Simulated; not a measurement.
# Y12C24, r2SCAN: a self-consistent calculation at fixed positions

Program: an electronic-structure code (development build), plane waves with its own PAW datasets. The cell is a slab in vacuum. It was generated, and needn't be a real material.

## Input

Lengths are in Å, energies in eV and positions fractional. Keys for the starting density, mixing and convergence are left out.

```yaml
crystal:
  lattice:
    - [3.603446, 0.0, 0.0]
    - [-1.863018, 3.644797, 0.0]
    - [0.0, 0.0, 53.92882404]
  atoms:
    - { symbol: "Y", position: [0.176654, 0.576004, 0.1930497] }
    - { symbol: "Y", position: [0.354584, 0.088771, 0.25259621] }
    - { symbol: "Y", position: [0.658572, 0.579956, 0.31401189] }
    - { symbol: "Y", position: [0.864548, 0.077756, 0.37242513] }
    - { symbol: "Y", position: [0.11878, 0.576992, 0.43103327] }
    - { symbol: "Y", position: [0.257404, 0.026639, 0.48812758] }
    - { symbol: "Y", position: [0.56599, 0.544438, 0.5484688] }
    - { symbol: "Y", position: [0.740517, 0.015657, 0.60903936] }
    - { symbol: "Y", position: [0.02234, 0.535931, 0.66503065] }
    - { symbol: "Y", position: [0.20509, 0.992433, 0.7252719] }
    - { symbol: "Y", position: [0.499925, 0.52127, 0.78210075] }
    - { symbol: "Y", position: [0.689174, 0.98125, 0.84238485] }
    - { symbol: C, position: [0.502627, 0.216149, 0.17242156] }
    - { symbol: C, position: [0.692751, 0.684819, 0.23236458] }
    - { symbol: C, position: [0.886019, 0.169191, 0.28822818] }
    - { symbol: C, position: [0.125016, 0.642687, 0.34992696] }
    - { symbol: C, position: [0.406626, 0.16905, 0.40880309] }
    - { symbol: C, position: [0.618391, 0.677257, 0.46648966] }
    - { symbol: C, position: [0.826677, 0.155095, 0.52374946] }
    - { symbol: C, position: [0.087519, 0.63477, 0.58316492] }
    - { symbol: C, position: [0.290138, 0.116363, 0.64162856] }
    - { symbol: C, position: [0.504136, 0.606431, 0.7005282] }
    - { symbol: C, position: [0.760805, 0.11243, 0.76196489] }
    - { symbol: C, position: [0.00245, 0.608293, 0.82188439] }
    - { symbol: C, position: [0.701389, 0.534363, 0.15761516] }
    - { symbol: C, position: [0.877366, 0.028336, 0.21708185] }
    - { symbol: C, position: [0.103099, 0.477987, 0.27437527] }
    - { symbol: C, position: [0.286937, 0.978048, 0.33837923] }
    - { symbol: C, position: [0.568892, 0.440341, 0.39296423] }
    - { symbol: C, position: [0.773561, 0.985954, 0.45698248] }
    - { symbol: C, position: [0.010382, 0.471222, 0.51489671] }
    - { symbol: C, position: [0.255094, 0.938029, 0.57193978] }
    - { symbol: C, position: [0.469557, 0.436202, 0.63028077] }
    - { symbol: C, position: [0.72947, 0.92609, 0.68891495] }
    - { symbol: C, position: [0.935648, 0.448097, 0.74967705] }
    - { symbol: C, position: [0.161528, 0.888626, 0.80773157] }
kpoints:
  mp_grid: { grid: [6, 5, 1], shift: [0.5, 0.0, 0.0] }
magnetization:
  spin_polarized: false
scf:
  occupations: { method: methfessel_paxton, width: 0.212 }
  lower_state_search: "off"
hamiltonian:
  pseudopotentials: { kind: paw }
  xc: r2scan
efield:
  axis: 3
  dipole_correction: true
basis:
  ecutwfc: 500
```

## Result

- Free energy: -52360.5124 eV per cell, -1454.4587 eV per atom (its zero depends on the PAW datasets)
- Energy extrapolated to zero smearing: -52360.5112 eV per cell
- Valence electrons: 228
- k-points at the start of the run: 15
- Spin: not polarised

Electrons near each atom are the smooth valence density's integral over a sphere (radii in Å: Y 1.40, C 1.06). The spheres may overlap, only waves up to 11 Å⁻¹ are summed, and the values aren't ionic charges.

| Atom | Electrons |
|---|---|
| Y 1 | 8.88 |
| Y 2 | 8.96 |
| Y 3 | 8.84 |
| Y 4 | 8.96 |
| Y 5 | 8.88 |
| Y 6 | 8.95 |
| Y 7 | 8.88 |
| Y 8 | 8.92 |
| Y 9 | 8.90 |
| Y 10 | 8.88 |
| Y 11 | 8.92 |
| Y 12 | 8.80 |
| C 13 | 3.94 |
| C 14 | 3.86 |
| C 15 | 4.08 |
| C 16 | 4.10 |
| C 17 | 4.23 |
| C 18 | 4.44 |
| C 19 | 4.35 |
| C 20 | 4.33 |
| C 21 | 4.25 |
| C 22 | 4.15 |
| C 23 | 4.08 |
| C 24 | 4.30 |
| C 25 | 3.72 |
| C 26 | 3.86 |
| C 27 | 4.07 |
| C 28 | 4.11 |
| C 29 | 4.24 |
| C 30 | 4.44 |
| C 31 | 4.37 |
| C 32 | 4.33 |
| C 33 | 4.24 |
| C 34 | 4.15 |
| C 35 | 4.09 |
| C 36 | 4.29 |

Long-wave Fourier components of the smooth valence density, as its integral over the cell times exp(-iG·r), in electrons:

| h k l | d, Å | Re | Im |
|---|---|---|---|
| 0 0 1 | 53.929 | -81.6 | 3.58 |
| 0 0 2 | 26.964 | -48.4 | 3.36 |
| 0 0 3 | 17.976 | -13.0 | 0.79 |
| 0 0 4 | 13.482 | 11.8 | -0.99 |
| 0 0 5 | 10.786 | 20.4 | -4.24 |
| 0 0 6 | 8.988 | 11.3 | -2.08 |
| 0 0 7 | 7.704 | -4.40 | 0.12 |
| 0 0 8 | 6.741 | -6.53 | 3.56 |
| 0 0 9 | 5.992 | -8.75 | 2.61 |
| 0 0 10 | 5.393 | -6.63 | 2.29 |
| 0 0 11 | 4.903 | 7.21 | -2.93 |
| 0 0 12 | 4.494 | 7.21 | -5.14 |
| 0 0 13 | 4.148 | 5.83 | -4.51 |
| 0 0 14 | 3.852 | -4.78 | 5.92 |

This state isn't known to be the ground state.
